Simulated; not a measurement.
# Ir2Si2Sm, PBE: a self-consistent calculation at fixed positions

Program: an electronic-structure code (development build), plane waves with its own PAW datasets. The cell is strained, with displaced atoms. It was generated, and needn't be a real material.

## Input

Lengths are in Å, energies in eV and positions fractional. Keys for the starting density, mixing and convergence are left out.

```yaml
crystal:
  lattice:
    - [-0.032908, 4.188666, -0.037342]
    - [4.04313, -0.032908, 0.016629]
    - [1.984614, 2.123906, -4.99999]
  atoms:
    - { symbol: Ir, position: [0.757629, 0.258463, 0.487167] }
    - { symbol: Ir, position: [0.218097, 0.740608, 0.508301] }
    - { symbol: Si, position: [0.381046, 0.355292, 0.254368] }
    - { symbol: Si, position: [0.632007, 0.630739, 0.734785] }
    - { symbol: Sm, position: [0.022953, 0.022808, 0.986774] }
kpoints:
  mp_grid: { grid: [5, 5, 4], shift: [0.0, 0.5, 0.5] }
magnetization:
  spin_polarized: false
scf:
  occupations: { method: fermi_dirac }
  lower_state_search: "off"
hamiltonian:
  pseudopotentials: { kind: paw }
  xc: pbe
basis:
  ecutwfc: 420
```

## Result

- Free energy: -33387.1637 eV per cell, -6677.4327 eV per atom (its zero depends on the PAW datasets)
- Energy extrapolated to zero smearing: -33386.7633 eV per cell
- Valence electrons: 58
- k-points at the start of the run: 50
- Spin: not polarised

Electrons near each atom are the smooth valence density's integral over a sphere (radii in Å: Ir 1.40, Si 1.40, Sm 1.40). The spheres may overlap, only waves up to 11 Å⁻¹ are summed, and the values aren't ionic charges.

| Atom | Electrons |
|---|---|
| Ir 1 | 16.30 |
| Ir 2 | 16.32 |
| Si 3 | 4.00 |
| Si 4 | 4.12 |
| Sm 5 | 13.73 |

Long-wave Fourier components of the smooth valence density, as its integral over the cell times exp(-iG·r), in electrons:

| h k l | d, Å | Re | Im |
|---|---|---|---|
| 0 0 1 | 4.989 | -15.6 | 0.63 |
| 1 0 1 | 3.886 | 6.80 | -0.78 |
| 1 0 0 | 3.837 | 11.0 | -1.20 |
| 0 1 0 | 3.757 | 6.72 | -1.62 |
| 0 1 1 | 3.736 | 7.64 | -0.85 |
| 1 -1 0 | 2.932 | -8.98 | -1.65 |
| 1 1 1 | 2.886 | -8.95 | -3.42 |
| 1 0 2 | 2.628 | 8.45 | 0.16 |
| 1 0 -1 | 2.582 | 4.93 | -1.94 |
| 0 1 -1 | 2.579 | 10.2 | -1.66 |
| 0 1 2 | 2.558 | 9.43 | 0.31 |
| 1 -1 1 | 2.548 | 23.5 | 2.08 |
| 1 -1 -1 | 2.508 | 23.0 | 0.38 |
| 1 1 2 | 2.505 | 23.0 | 0.89 |

This state isn't known to be the ground state.
